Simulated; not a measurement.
# Nd2Ru2Cd2O2, PBE: a self-consistent calculation at fixed positions

Program: an electronic-structure code (development build), plane waves with its own PAW datasets. The cell is a known structure type with other elements put in, then strained and with its atoms displaced. It was generated, and needn't be a real material.

## Input

Lengths are in Å, energies in eV and positions fractional. Keys for the starting density, mixing and convergence are left out.

```yaml
crystal:
  lattice:
    - [4.065206, 0.003302, -0.000354]
    - [0.003302, 4.065938, -0.008898]
    - [-0.000792, -0.019895, 9.103262]
  atoms:
    - { symbol: Nd, position: [0.329039, 0.284216, 0.135829] }
    - { symbol: Nd, position: [0.806691, 0.72936, 0.847246] }
    - { symbol: Ru, position: [0.718379, 0.23225, 0.508438] }
    - { symbol: Ru, position: [0.280712, 0.798395, 0.508515] }
    - { symbol: Cd, position: [0.243875, 0.205805, 0.670524] }
    - { symbol: Cd, position: [0.855833, 0.713073, 0.327758] }
    - { symbol: O, position: [0.772003, 0.261683, 0.030954] }
    - { symbol: O, position: [0.276253, 0.711451, 0.970875] }
kpoints:
  mp_grid: { grid: [5, 5, 2], shift: [0.0, 0.0, 0.0] }
magnetization:
  spin_polarized: false
scf:
  occupations: { method: fermi_dirac }
  lower_state_search: "off"
hamiltonian:
  pseudopotentials: { kind: paw }
  xc: pbe
basis:
  ecutwfc: 420
```

## Result

- Free energy: -44061.1659 eV per cell, -5507.6457 eV per atom (its zero depends on the PAW datasets)
- Energy extrapolated to zero smearing: -44060.5546 eV per cell
- Valence electrons: 112
- k-points at the start of the run: 26
- Spin: not polarised

Electrons near each atom are the smooth valence density's integral over a sphere (radii in Å: Nd 1.40, Ru 1.40, Cd 1.40, O 0.95). The spheres may overlap, only waves up to 11 Å⁻¹ are summed, and the values aren't ionic charges.

| Atom | Electrons |
|---|---|
| Nd 1 | 11.69 |
| Nd 2 | 11.52 |
| Ru 3 | 15.17 |
| Ru 4 | 15.37 |
| Cd 5 | 19.41 |
| Cd 6 | 19.07 |
| O 7 | 5.67 |
| O 8 | 5.64 |

Long-wave Fourier components of the smooth valence density, as its integral over the cell times exp(-iG·r), in electrons:

| h k l | d, Å | Re | Im |
|---|---|---|---|
| 0 0 1 | 9.103 | -21.1 | 2.27 |
| 0 0 2 | 4.552 | 12.4 | -3.53 |
| 0 1 0 | 4.066 | 0.94 | -0.29 |
| 1 0 0 | 4.065 | 4.46 | -2.86 |
| 0 1 -1 | 3.719 | -19.7 | -7.56 |
| 1 0 -1 | 3.712 | -15.3 | 4.33 |
| 1 0 1 | 3.712 | 12.7 | -1.65 |
| 0 1 1 | 3.706 | 2.90 | 7.10 |
| 0 1 -2 | 3.039 | 40.8 | 3.66 |
| 0 0 3 | 3.034 | 3.68 | 1.47 |
| 1 0 -2 | 3.032 | 19.2 | -11.7 |
| 1 0 2 | 3.032 | -37.7 | 11.7 |
| 0 1 2 | 3.026 | -34.8 | -7.93 |
| 1 1 0 | 2.877 | -9.27 | 4.70 |

This state isn't known to be the ground state.
